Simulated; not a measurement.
# Co, LDA: a self-consistent calculation at fixed positions

Program: an electronic-structure code (development build), plane waves with its own PAW datasets. The system is an isolated atom, molecule or cluster in a periodic box.

## Input

Lengths are in Å, energies in eV and positions fractional. Keys for the starting density, mixing and convergence are left out.

```yaml
crystal:
  lattice:
    - [8.35045, 0.0, 0.0]
    - [0.0, 9.039627, 0.0]
    - [0.0, 0.0, 8.878424]
  atoms:
    - { symbol: Co, position: [0.099353, 0.062875, 0.225714] }
kpoints:
  mp_grid: { grid: [1, 1, 1], shift: [0.0, 0.0, 0.0] }
magnetization:
  spin_polarized: false
scf:
  occupations: { method: fermi_dirac }
  lower_state_search: "off"
hamiltonian:
  pseudopotentials: { kind: paw }
  xc: lda
basis:
  ecutwfc: 420
```

## Result

- Free energy: -5055.2288 eV per cell, -5055.2288 eV per atom (its zero depends on the PAW datasets)
- Energy extrapolated to zero smearing: -5054.9033 eV per cell
- Valence electrons: 17
- k-points at the start of the run: 1
- Spin: not polarised

Electrons near each atom are the smooth valence density's integral over a sphere (radii in Å: Co 1.39). The spheres may overlap, only waves up to 11 Å⁻¹ are summed, and the values aren't ionic charges.

| Atom | Electrons |
|---|---|
| Co 1 | 15.78 |

Long-wave Fourier components of the smooth valence density, as its integral over the cell times exp(-iG·r), in electrons:

| h k l | d, Å | Re | Im |
|---|---|---|---|
| 0 1 0 | 9.040 | 15.0 | -6.27 |
| 0 0 1 | 8.878 | 2.47 | -16.1 |
| 1 0 0 | 8.350 | 13.1 | -9.45 |
| 0 1 1 | 6.334 | -3.76 | -15.2 |
| 0 1 -1 | 6.334 | 8.14 | 13.4 |
| 1 1 0 | 6.134 | 8.15 | -13.3 |
| 1 -1 0 | 6.134 | 15.2 | -3.53 |
| 1 0 1 | 6.083 | -7.06 | -13.8 |
| 1 0 -1 | 6.083 | 10.9 | 11.1 |
| 1 1 1 | 5.047 | -11.4 | -9.71 |
| 1 1 -1 | 5.047 | 13.8 | 5.82 |
| 1 -1 1 | 5.047 | -1.15 | -14.9 |
| 1 -1 -1 | 5.047 | 5.59 | 13.9 |
| 0 2 0 | 4.520 | 10.3 | -10.4 |

This state isn't known to be the ground state.
